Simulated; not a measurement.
# Pr4Ni4Sn4, a composed functional: a self-consistent calculation at fixed positions

Program: an electronic-structure code (development build), plane waves with its own PAW datasets. The cell is a known structure type with other elements put in, at an estimated volume. It was generated, and needn't be a real material.

## Input

Lengths are in Å, energies in eV and positions fractional. Keys for the starting density, mixing and convergence are left out.

```yaml
crystal:
  lattice:
    - [7.392665, 0.0, 0.0]
    - [0.0, 4.628451, 0.0]
    - [0.0, 0.0, 7.891113]
  atoms:
    - { symbol: Pr, position: [0.0, 0.25, 0.7] }
    - { symbol: Pr, position: [0.5, 0.75, 0.2] }
    - { symbol: Pr, position: [0.5, 0.25, 0.8] }
    - { symbol: Pr, position: [0.0, 0.75, 0.3] }
    - { symbol: Ni, position: [0.199, 0.25, 0.09] }
    - { symbol: Ni, position: [0.301, 0.75, 0.59] }
    - { symbol: Ni, position: [0.699, 0.25, 0.41] }
    - { symbol: Ni, position: [0.801, 0.75, 0.91] }
    - { symbol: Sn, position: [0.301, 0.25, 0.41] }
    - { symbol: Sn, position: [0.199, 0.75, 0.91] }
    - { symbol: Sn, position: [0.801, 0.25, 0.09] }
    - { symbol: Sn, position: [0.699, 0.75, 0.59] }
kpoints:
  mp_grid: { grid: [3, 4, 3], shift: [0.0, 0.0, 0.5] }
magnetization:
  spin_polarized: false
scf:
  occupations: { method: fermi_dirac, width: 0.0802 }
  lower_state_search: "off"
hamiltonian:
  pseudopotentials: { kind: paw }
  xc: { exchange: { pbe: 0.25, b88: 0.75 }, correlation: pbesol }
basis:
  ecutwfc: 420
```

## Result

- Free energy: -75464.3515 eV per cell, -6288.6960 eV per atom (its zero depends on the PAW datasets)
- Energy extrapolated to zero smearing: -75463.7618 eV per cell
- Valence electrons: 180
- k-points at the start of the run: 12
- Spin: not polarised

Electrons near each atom are the smooth valence density's integral over a sphere (radii in Å: Pr 1.40, Ni 1.38, Sn 1.40). The spheres may overlap, only waves up to 11 Å⁻¹ are summed, and the values aren't ionic charges.

| Atom | Electrons |
|---|---|
| Pr 1 | 10.42 |
| Pr 2 | 10.42 |
| Pr 3 | 10.42 |
| Pr 4 | 10.42 |
| Ni 5 | 17.48 |
| Ni 6 | 17.48 |
| Ni 7 | 17.48 |
| Ni 8 | 17.48 |
| Sn 9 | 12.44 |
| Sn 10 | 12.44 |
| Sn 11 | 12.44 |
| Sn 12 | 12.44 |

Long-wave Fourier components of the smooth valence density, as its integral over the cell times exp(-iG·r), in electrons:

| h k l | d, Å | Re | Im |
|---|---|---|---|
| 1 0 1 | 5.395 | 17.8 | 0.00 |
| 1 0 -1 | 5.395 | 17.8 | 0.00 |
| 0 1 1 | 3.992 | -24.9 | 0.00 |
| 0 1 -1 | 3.992 | 24.9 | 0.00 |
| 0 0 2 | 3.946 | 18.1 | 0.00 |
| 2 0 0 | 3.696 | -49.8 | 0.00 |
| 1 1 1 | 3.513 | -17.1 | 0.00 |
| 1 1 -1 | 3.513 | -17.1 | 0.00 |
| 1 -1 1 | 3.513 | 17.1 | 0.00 |
| 1 -1 -1 | 3.513 | 17.1 | 0.00 |
| 1 0 2 | 3.481 | -18.4 | 0.00 |
| 1 0 -2 | 3.481 | 18.4 | 0.00 |
| 2 0 1 | 3.347 | -6.84 | 0.00 |
| 2 0 -1 | 3.347 | 6.84 | 0.00 |

This state isn't known to be the ground state.
